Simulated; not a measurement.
# TlSe2Co2CdTiO3, r2SCAN +U: a self-consistent calculation at fixed positions

Program: an electronic-structure code (development build), plane waves with its own PAW datasets. The cell is a stack of two films. It was generated, and needn't be a real material.

## Input

Lengths are in Å, energies in eV and positions fractional. Keys for the starting density, mixing and convergence are left out.

```yaml
crystal:
  lattice:
    - [3.886129, 0.015128, 0.003504]
    - [0.015128, 3.898314, -0.002885]
    - [0.010406, -0.008569, 11.453156]
  atoms:
    - { symbol: Tl, position: [0.792321, 0.898432, 0.522266] }
    - { symbol: Se, position: [0.819258, 0.934642, 0.100394] }
    - { symbol: Se, position: [0.373556, 0.481164, 0.333018] }
    - { symbol: Co, position: [0.358036, 0.968646, 0.209149], spin: 3.0 }
    - { symbol: Co, position: [0.847158, 0.414033, 0.214434], spin: 3.0 }
    - { symbol: Cd, position: [0.76033, 0.40198, 0.896933] }
    - { symbol: Ti, position: [0.160177, 0.822069, 0.730842], spin: 1.0 }
    - { symbol: O, position: [0.162379, 0.367426, 0.91311] }
    - { symbol: O, position: [0.675585, 0.871675, 0.889207] }
    - { symbol: O, position: [0.704023, 0.375476, 0.746084] }
kpoints:
  mp_grid: { grid: [5, 5, 2], shift: [0.0, 0.0, 0.0] }
magnetization:
  spin_polarized: true
scf:
  occupations: { method: fermi_dirac }
  lower_state_search: full
hamiltonian:
  pseudopotentials: { kind: paw }
  xc: r2scan
  hubbard:
    projectors: all-electron-ortho-atomic
    sites:
      - { species: Co, l: d, u_eff: 6.27 }
      - { species: Ti, l: d, u_eff: 6.71 }
basis:
  ecutwfc: 500
```

## Result

- Free energy: -45138.1471 eV per cell, -4513.8147 eV per atom (its zero depends on the PAW datasets)
- Energy extrapolated to zero smearing: -45138.0821 eV per cell
- Valence electrons: 129
- k-points at the start of the run: 26
- Spin: collinear
- Total spin moment of the cell: about 2.5 μB

Electrons near each atom are the smooth valence density's integral over a sphere (radii in Å: Tl 1.40, Se 1.40, Co 1.39, Cd 1.40, Ti 1.40, O 0.95). The spheres may overlap, only waves up to 11 Å⁻¹ are summed, and the values aren't ionic charges. The spin moments are the program's own, from other spheres that don't overlap.

| Atom | Electrons | Spin moment, μB |
|---|---|---|
| Tl 1 | 11.18 | 0.01 |
| Se 2 | 15.36 | 0.08 |
| Se 3 | 15.28 | 0.06 |
| Co 4 | 16.84 | 1.95 |
| Co 5 | 16.84 | -1.81 |
| Cd 6 | 21.04 | 0.01 |
| Ti 7 | 10.30 | 1.62 |
| O 8 | 6.00 | 0.02 |
| O 9 | 5.69 | 0.01 |
| O 10 | 5.75 | 0.00 |

Long-wave Fourier components of the smooth valence density, as its integral over the cell times exp(-iG·r), in electrons:

| h k l | d, Å | Re | Im |
|---|---|---|---|
| 0 0 1 | 11.453 | 24.0 | -17.3 |
| 0 0 2 | 5.727 | -27.0 | 6.33 |
| 0 1 0 | 3.898 | -4.75 | -0.79 |
| 1 0 0 | 3.886 | 2.44 | 24.5 |
| 0 0 3 | 3.818 | -22.6 | 23.4 |
| 0 1 -1 | 3.692 | 1.38 | -5.66 |
| 0 1 1 | 3.689 | -3.33 | -12.8 |
| 1 0 1 | 3.682 | -2.51 | 26.3 |
| 1 0 -1 | 3.678 | 15.7 | 8.58 |
| 0 1 -2 | 3.225 | -4.29 | 37.6 |
| 0 1 2 | 3.220 | 23.6 | -30.3 |
| 1 0 2 | 3.218 | 9.54 | 6.24 |
| 1 0 -2 | 3.213 | 2.78 | 28.5 |
| 0 0 4 | 2.863 | -1.29 | 16.9 |

A later search on this cell and these settings reached a state 4.8 meV per atom lower, so the state above isn't the ground state.
